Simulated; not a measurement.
# Bi8Mg8Sn4, r2SCAN: a self-consistent calculation at fixed positions

Program: an electronic-structure code (development build), plane waves with its own PAW datasets. The cell is a crystal's, with a point defect. It was generated, and needn't be a real material.

## Input

Lengths are in Å, energies in eV and positions fractional. Keys for the starting density, mixing and convergence are left out.

```yaml
crystal:
  lattice:
    - [2.357117, 4.08282, -7.923505]
    - [-4.660087, 8.078199, -0.028766]
    - [2.390866, 4.046126, 7.914693]
  atoms:
    - { symbol: Bi, position: [0.993824, 0.20173, 0.257639] }
    - { symbol: Bi, position: [0.034692, 0.655477, 0.281357] }
    - { symbol: Bi, position: [0.53081, 0.171778, 0.772139] }
    - { symbol: Bi, position: [0.52461, 0.668105, 0.785508] }
    - { symbol: Bi, position: [0.445456, 0.338234, 0.185841] }
    - { symbol: Bi, position: [0.490938, 0.832813, 0.20052] }
    - { symbol: Bi, position: [0.977972, 0.338059, 0.723809] }
    - { symbol: Bi, position: [0.940483, 0.832528, 0.702569] }
    - { symbol: Mg, position: [0.315518, 0.156966, 0.945603] }
    - { symbol: Mg, position: [0.371778, 0.642961, 0.950988] }
    - { symbol: Mg, position: [0.851323, 0.156756, 0.482182] }
    - { symbol: Mg, position: [0.862317, 0.672242, 0.49013] }
    - { symbol: Mg, position: [0.144666, 0.365254, 0.515369] }
    - { symbol: Mg, position: [0.12775, 0.829609, 0.478796] }
    - { symbol: Sn, position: [0.667124, 0.309183, 0.041794] }
    - { symbol: Mg, position: [0.658331, 0.827554, 0.012159] }
    - { symbol: Sn, position: [0.008629, 0.97294, 0.996696] }
    - { symbol: Mg, position: [0.996901, 0.492157, 0.978235] }
    - { symbol: Sn, position: [0.504784, 0.012039, 0.481424] }
    - { symbol: Sn, position: [0.528375, 0.51911, 0.483691] }
kpoints:
  mp_grid: { grid: [3, 3, 3], shift: [0.5, 0.0, 0.5] }
magnetization:
  spin_polarized: false
scf:
  occupations: { method: fermi_dirac, width: 0.0102 }
  lower_state_search: "off"
hamiltonian:
  pseudopotentials: { kind: paw }
  xc: r2scan
basis:
  ecutwfc: 500
```

## Result

- Free energy: -138852.4187 eV per cell, -6942.6209 eV per atom (its zero depends on the PAW datasets)
- Energy extrapolated to zero smearing: -138852.4179 eV per cell
- Valence electrons: 256
- k-points at the start of the run: 14
- Spin: not polarised

Electrons near each atom are the smooth valence density's integral over a sphere (radii in Å: Bi 1.40, Mg 1.40, Sn 1.40). The spheres may overlap, only waves up to 11 Å⁻¹ are summed, and the values aren't ionic charges.

| Atom | Electrons |
|---|---|
| Bi 1 | 13.16 |
| Bi 2 | 13.11 |
| Bi 3 | 12.96 |
| Bi 4 | 13.04 |
| Bi 5 | 13.00 |
| Bi 6 | 13.03 |
| Bi 7 | 13.10 |
| Bi 8 | 13.03 |
| Mg 9 | 9.01 |
| Mg 10 | 8.98 |
| Mg 11 | 8.82 |
| Mg 12 | 8.97 |
| Mg 13 | 8.97 |
| Mg 14 | 8.83 |
| Sn 15 | 12.48 |
| Mg 16 | 8.92 |
| Sn 17 | 11.98 |
| Mg 18 | 8.63 |
| Sn 19 | 12.02 |
| Sn 20 | 11.98 |

Long-wave Fourier components of the smooth valence density, as its integral over the cell times exp(-iG·r), in electrons:

| h k l | d, Å | Re | Im |
|---|---|---|---|
| 0 1 0 | 8.098 | -3.15 | -1.57 |
| 1 0 -1 | 7.919 | -11.8 | -1.06 |
| 0 0 1 | 7.268 | 3.56 | -0.50 |
| 1 0 0 | 7.260 | -1.26 | 9.81 |
| 1 1 0 | 7.228 | -0.28 | 3.79 |
| 0 1 1 | 7.200 | 1.18 | -6.21 |
| 1 1 -1 | 5.679 | 6.46 | -0.58 |
| 1 -1 -1 | 5.645 | 5.66 | -5.40 |
| 1 1 1 | 4.707 | 6.80 | -10.2 |
| 0 1 -1 | 4.514 | 3.02 | -6.30 |
| 1 -1 0 | 4.504 | 1.03 | 4.40 |
| 1 2 0 | 4.481 | -4.58 | 3.40 |
| 0 2 1 | 4.466 | -1.58 | 10.0 |
| 1 0 -2 | 4.438 | -11.8 | 2.44 |

This state isn't known to be the ground state.
